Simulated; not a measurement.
# NH3, PBE: a self-consistent calculation at fixed positions

Program: an electronic-structure code (development build), plane waves with its own PAW datasets. The system is an isolated atom, molecule or cluster in a periodic box.

## Input

Lengths are in Å, energies in eV and positions fractional. Keys for the starting density, mixing and convergence are left out.

```yaml
crystal:
  lattice:
    - [9.133694, 0.0, 0.0]
    - [0.0, 8.756857, 0.0]
    - [0.0, 0.0, 8.885676]
  atoms:
    - { symbol: "N", position: [0.467020561, 0.460424863, 0.545353281] }
    - { symbol: H, position: [0.580098848, 0.475940997, 0.5683785] }
    - { symbol: H, position: [0.419901152, 0.562029055, 0.548613645] }
    - { symbol: H, position: [0.473807562, 0.437970945, 0.4316215] }
kpoints:
  mp_grid: { grid: [1, 1, 1], shift: [0.0, 0.0, 0.0] }
magnetization:
  spin_polarized: false
scf:
  occupations: { method: fixed }
  lower_state_search: "off"
hamiltonian:
  pseudopotentials: { kind: paw }
  xc: pbe
basis:
  ecutwfc: 420
```

## Result

- Free energy: -432.5537 eV per cell, -108.1384 eV per atom (its zero depends on the PAW datasets)
- Valence electrons: 8
- k-points at the start of the run: 1
- Spin: not polarised

Electrons near each atom are the smooth valence density's integral over a sphere (radii in Å: N 1.02, H 0.66). The spheres may overlap, only waves up to 11 Å⁻¹ are summed, and the values aren't ionic charges.

| Atom | Electrons |
|---|---|
| N 1 | 5.40 |
| H 2 | 0.89 |
| H 3 | 1.02 |
| H 4 | 0.94 |

Long-wave Fourier components of the smooth valence density, as its integral over the cell times exp(-iG·r), in electrons:

| h k l | d, Å | Re | Im |
|---|---|---|---|
| 1 0 0 | 9.134 | -7.30 | -1.23 |
| 0 0 1 | 8.886 | -7.19 | 1.74 |
| 0 1 0 | 8.757 | -7.27 | -1.45 |
| 1 0 1 | 6.369 | 6.81 | -0.44 |
| 1 0 -1 | 6.369 | 6.34 | 2.68 |
| 1 1 0 | 6.321 | 6.47 | 2.45 |
| 1 -1 0 | 6.321 | 6.81 | -0.26 |
| 0 1 1 | 6.237 | 6.79 | -0.30 |
| 0 1 -1 | 6.237 | 6.29 | 2.87 |
| 1 1 1 | 5.151 | -6.27 | -0.79 |
| 1 1 -1 | 5.151 | -5.40 | -3.61 |
| 1 -1 1 | 5.151 | -6.11 | 1.65 |
| 1 -1 -1 | 5.151 | -6.16 | -1.23 |
| 2 0 0 | 4.567 | 5.56 | 2.06 |

This state isn't known to be the ground state.
